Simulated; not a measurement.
# As2BaAl2, revPBE: a self-consistent calculation at fixed positions

Program: an electronic-structure code (development build), plane waves with its own PAW datasets. The cell is a known structure type with other elements put in, then strained and with its atoms displaced. It was generated, and needn't be a real material.

## Input

Lengths are in Å, energies in eV and positions fractional. Keys for the starting density, mixing and convergence are left out.

```yaml
crystal:
  lattice:
    - [0.145188, 4.13696, 0.043417]
    - [4.110151, 0.145188, -0.013688]
    - [2.14967, 2.07129, -6.78288]
  atoms:
    - { symbol: As, position: [0.361933, 0.347412, 0.275241] }
    - { symbol: As, position: [0.628929, 0.624217, 0.724963] }
    - { symbol: Ba, position: [0.986715, 0.011529, 0.999383] }
    - { symbol: Al, position: [0.749733, 0.240059, 0.499595] }
    - { symbol: Al, position: [0.251821, 0.752279, 0.492485] }
kpoints:
  mp_grid: { grid: [5, 5, 3], shift: [0.0, 0.5, 0.0] }
magnetization:
  spin_polarized: false
scf:
  occupations: { method: fermi_dirac }
  lower_state_search: "off"
hamiltonian:
  pseudopotentials: { kind: paw }
  xc: revpbe
basis:
  ecutwfc: 420
```

## Result

- Free energy: -16758.3196 eV per cell, -3351.6639 eV per atom (its zero depends on the PAW datasets)
- Energy extrapolated to zero smearing: -16758.2695 eV per cell
- Valence electrons: 46
- k-points at the start of the run: 38
- Spin: not polarised

Electrons near each atom are the smooth valence density's integral over a sphere (radii in Å: As 1.40, Ba 1.40, Al 1.40). The spheres may overlap, only waves up to 11 Å⁻¹ are summed, and the values aren't ionic charges.

| Atom | Electrons |
|---|---|
| As 1 | 14.22 |
| As 2 | 14.19 |
| Ba 3 | 7.40 |
| Al 4 | 2.18 |
| Al 5 | 2.19 |

Long-wave Fourier components of the smooth valence density, as its integral over the cell times exp(-iG·r), in electrons:

| h k l | d, Å | Re | Im |
|---|---|---|---|
| 0 0 1 | 6.796 | -0.88 | -0.08 |
| 1 0 0 | 3.974 | -10.6 | -0.01 |
| 0 1 1 | 3.936 | -10.2 | -1.72 |
| 1 0 1 | 3.927 | -9.71 | 0.03 |
| 0 1 0 | 3.919 | -9.89 | -1.71 |
| 0 0 2 | 3.398 | -15.0 | 0.15 |
| 1 0 -1 | 3.084 | 20.8 | 0.79 |
| 0 1 2 | 3.053 | 20.7 | 1.30 |
| 0 1 -1 | 3.030 | 20.6 | 1.29 |
| 1 0 2 | 3.020 | 21.0 | 0.80 |
| 1 1 1 | 3.018 | 22.6 | 2.39 |
| 1 -1 0 | 2.813 | 21.6 | -0.69 |
| 1 1 0 | 2.769 | 0.92 | -0.26 |
| 1 1 2 | 2.748 | 0.10 | -0.30 |

This state isn't known to be the ground state.
